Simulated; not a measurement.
# O4Na4Cu4, PBE: a self-consistent calculation at fixed positions

Program: an electronic-structure code (development build), plane waves with its own PAW datasets. The cell is strained, with displaced atoms. It was generated, and needn't be a real material.

## Input

Lengths are in Å, energies in eV and positions fractional. Keys for the starting density, mixing and convergence are left out.

```yaml
crystal:
  lattice:
    - [0.019327, -0.028702, 4.599685]
    - [4.396618, -4.330194, 2.345455]
    - [4.316979, 4.269881, -2.308746]
  atoms:
    - { symbol: O, position: [0.747842, 0.189019, 0.184244] }
    - { symbol: O, position: [0.086321, 0.176664, 0.822172] }
    - { symbol: O, position: [0.742981, 0.815904, 0.816097] }
    - { symbol: O, position: [0.435231, 0.819842, 0.189876] }
    - { symbol: Na, position: [0.260617, 0.17907, 0.190102] }
    - { symbol: Na, position: [0.568416, 0.176928, 0.81958] }
    - { symbol: Na, position: [0.252253, 0.811844, 0.823917] }
    - { symbol: Na, position: [0.955702, 0.818476, 0.185594] }
    - { symbol: Cu, position: [0.896385, 0.199317, 0.505226] }
    - { symbol: Cu, position: [0.896184, 0.497416, 0.796552] }
    - { symbol: Cu, position: [0.594068, 0.793549, 0.508222] }
    - { symbol: Cu, position: [0.59275, 0.508402, 0.201189] }
kpoints:
  mp_grid: { grid: [5, 3, 3], shift: [0.0, 0.5, 0.0] }
magnetization:
  spin_polarized: false
scf:
  occupations: { method: fermi_dirac }
  lower_state_search: "off"
hamiltonian:
  pseudopotentials: { kind: paw }
  xc: pbe
basis:
  ecutwfc: 420
```

## Result

- Free energy: -34716.8255 eV per cell, -2893.0688 eV per atom (its zero depends on the PAW datasets)
- Energy extrapolated to zero smearing: -34716.8253 eV per cell
- Valence electrons: 136
- k-points at the start of the run: 23
- Spin: not polarised

Electrons near each atom are the smooth valence density's integral over a sphere (radii in Å: O 0.95, Na 1.40, Cu 1.40). The spheres may overlap, only waves up to 11 Å⁻¹ are summed, and the values aren't ionic charges.

| Atom | Electrons |
|---|---|
| O 1 | 5.62 |
| O 2 | 5.63 |
| O 3 | 5.65 |
| O 4 | 5.65 |
| Na 5 | 8.61 |
| Na 6 | 8.59 |
| Na 7 | 8.60 |
| Na 8 | 8.56 |
| Cu 9 | 18.75 |
| Cu 10 | 18.68 |
| Cu 11 | 18.89 |
| Cu 12 | 18.74 |

Long-wave Fourier components of the smooth valence density, as the integral over the cell of the density times exp(-iG·r), in electrons:

| h k l | d, Å | Re | Im |
|---|---|---|---|
| 0 1 0 | 6.153 | -1.84 | 1.14 |
| 0 0 1 | 6.068 | -2.21 | 0.98 |
| 0 1 1 | 4.356 | -10.2 | 0.25 |
| 0 1 -1 | 4.285 | -10.9 | -0.03 |
| 1 1 0 | 4.081 | 1.56 | -36.9 |
| 1 1 -1 | 4.074 | -1.50 | 37.7 |
| 1 0 -1 | 4.053 | 2.35 | -36.1 |
| 1 0 0 | 4.032 | -2.06 | 33.6 |
| 0 2 0 | 3.076 | -24.6 | -2.87 |
| 0 0 2 | 3.034 | -25.0 | -1.27 |
| 1 2 0 | 2.996 | 2.05 | -2.71 |
| 1 2 -1 | 2.982 | -3.18 | 7.29 |
| 1 1 1 | 2.960 | 1.01 | -6.28 |
| 1 -1 -1 | 2.958 | 1.18 | -5.87 |

This state isn't known to be the ground state.
